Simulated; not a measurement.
# FeO3Ba, PBE0: a self-consistent calculation at fixed positions

Program: an electronic-structure code (development build), plane waves with its own PAW datasets. The cell is strained, with displaced atoms. It was generated, and needn't be a real material.

## Input

Lengths are in Å, energies in eV and positions fractional. Keys for the starting density, mixing and convergence are left out.

```yaml
crystal:
  lattice:
    - [4.066452, -0.027687, -0.054167]
    - [-0.027687, 4.01152, 0.052812]
    - [-0.054167, 0.052812, 3.915876]
  atoms:
    - { symbol: Fe, position: [0.487127, 0.457614, 0.592054], spin: 4.0 }
    - { symbol: O, position: [0.4867, 0.476826, 0.981152] }
    - { symbol: O, position: [0.963915, 0.567539, 0.554973] }
    - { symbol: O, position: [0.454486, 0.997116, 0.508443] }
    - { symbol: Ba, position: [0.964339, 0.950282, 0.024684] }
kpoints:
  mp_grid: { grid: [5, 5, 5], shift: [0, 0, 0] }
magnetization:
  spin_polarized: true
scf:
  occupations: { method: fermi_dirac, width: 0.0248 }
hamiltonian:
  pseudopotentials: { kind: paw }
  xc: pbe0
basis:
  ecutwfc: 420
```

## Result

- Free energy: -12135.1169 eV per cell, -2427.0234 eV per atom (its zero depends on the PAW datasets)
- Energy extrapolated to zero smearing: -12135.1169 eV per cell
- Valence electrons: 44
- k-points at the start of the run: 63
- Spin: collinear
- Total spin moment of the cell: about 4.0 μB

Electrons near each atom are the smooth valence density's integral over a sphere (radii in Å: Fe 1.40, O 0.95, Ba 1.40). The spheres may overlap, only waves up to 11 Å⁻¹ are summed, and the values aren't ionic charges. The spin moments are the program's own, from other spheres that don't overlap.

| Atom | Electrons | Spin moment, μB |
|---|---|---|
| Fe 1 | 17.03 | 2.76 |
| O 2 | 5.91 | 0.16 |
| O 3 | 5.70 | 0.14 |
| O 4 | 5.68 | 0.20 |
| Ba 5 | 7.48 | 0.00 |

Long-wave Fourier components of the smooth valence density, as its integral over the cell times exp(-iG·r), in electrons:

| h k l | d, Å | Re | Im |
|---|---|---|---|
| 1 0 0 | 4.065 | -12.5 | -0.54 |
| 0 1 0 | 4.010 | -11.8 | -0.24 |
| 0 0 1 | 3.914 | -10.5 | 8.79 |
| 1 -1 0 | 2.874 | 10.4 | -6.44 |
| 1 0 -1 | 2.858 | 7.53 | 7.08 |
| 0 1 1 | 2.839 | 7.89 | -6.91 |
| 1 1 0 | 2.836 | 8.48 | 5.77 |
| 1 0 1 | 2.782 | 8.03 | -4.33 |
| 0 1 -1 | 2.765 | 5.39 | 8.61 |
| 1 -1 -1 | 2.360 | 2.29 | 0.07 |
| 1 1 -1 | 2.297 | 6.30 | -4.25 |
| 1 1 1 | 2.296 | 2.49 | 3.11 |
| 1 -1 1 | 2.276 | 5.39 | 8.17 |
| 2 0 0 | 2.033 | 17.7 | 5.34 |

This state isn't known to be the ground state. A hybrid can settle in a wrong state on a partly filled d or f shell, so these values are doubtful.
